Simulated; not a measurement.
# Co2BaP2, r2SCAN: a self-consistent calculation at fixed positions

Program: an electronic-structure code (development build), plane waves with its own PAW datasets. The cell is a known structure type with other elements put in, at an estimated volume. It was generated, and needn't be a real material.

## Input

Lengths are in Å, energies in eV and positions fractional. Keys for the starting density, mixing and convergence are left out.

```yaml
crystal:
  lattice:
    - [0.0, 3.779032, 0.0]
    - [3.779032, 0.0, 0.0]
    - [1.889516, 1.889516, -6.122228]
  atoms:
    - { symbol: Co, position: [0.75, 0.25, 0.5] }
    - { symbol: Co, position: [0.25, 0.75, 0.5] }
    - { symbol: Ba, position: [0.0, 0.0, 0.0] }
    - { symbol: P, position: [0.3456, 0.3456, 0.3088] }
    - { symbol: P, position: [0.6544, 0.6544, 0.6912] }
kpoints:
  mp_grid: { grid: [5, 5, 3], shift: [0.5, 0.5, 0.5] }
magnetization:
  spin_polarized: false
scf:
  occupations: { method: fermi_dirac }
  lower_state_search: "off"
hamiltonian:
  pseudopotentials: { kind: paw }
  xc: r2scan
basis:
  ecutwfc: 500
```

## Result

- Free energy: -17750.1144 eV per cell, -3550.0229 eV per atom (its zero depends on the PAW datasets)
- Energy extrapolated to zero smearing: -17750.0463 eV per cell
- Valence electrons: 54
- k-points at the start of the run: 24
- Spin: not polarised

Electrons near each atom are the smooth valence density's integral over a sphere (radii in Å: Co 1.39, Ba 1.40, P 1.39). The spheres may overlap, only waves up to 11 Å⁻¹ are summed, and the values aren't ionic charges.

| Atom | Electrons |
|---|---|
| Co 1 | 17.31 |
| Co 2 | 17.31 |
| Ba 3 | 7.41 |
| P 4 | 5.02 |
| P 5 | 5.02 |

Long-wave Fourier components of the smooth valence density, as its integral over the cell times exp(-iG·r), in electrons:

| h k l | d, Å | Re | Im |
|---|---|---|---|
| 0 0 1 | 6.122 | -26.9 | 0.00 |
| 0 1 0 | 3.611 | 1.72 | 0.00 |
| 0 1 1 | 3.611 | 1.72 | 0.00 |
| 1 0 0 | 3.611 | 1.72 | 0.00 |
| 1 0 1 | 3.611 | 1.72 | 0.00 |
| 0 0 2 | 3.061 | 26.1 | 0.00 |
| 0 1 2 | 2.773 | 5.71 | 0.00 |
| 0 1 -1 | 2.773 | 5.71 | 0.00 |
| 1 0 2 | 2.773 | 5.71 | 0.00 |
| 1 0 -1 | 2.773 | 5.71 | 0.00 |
| 1 1 1 | 2.672 | -18.3 | 0.00 |
| 1 -1 0 | 2.672 | -18.3 | 0.00 |
| 1 1 0 | 2.449 | 23.9 | 0.00 |
| 1 1 2 | 2.449 | 23.9 | 0.00 |

This state isn't known to be the ground state.
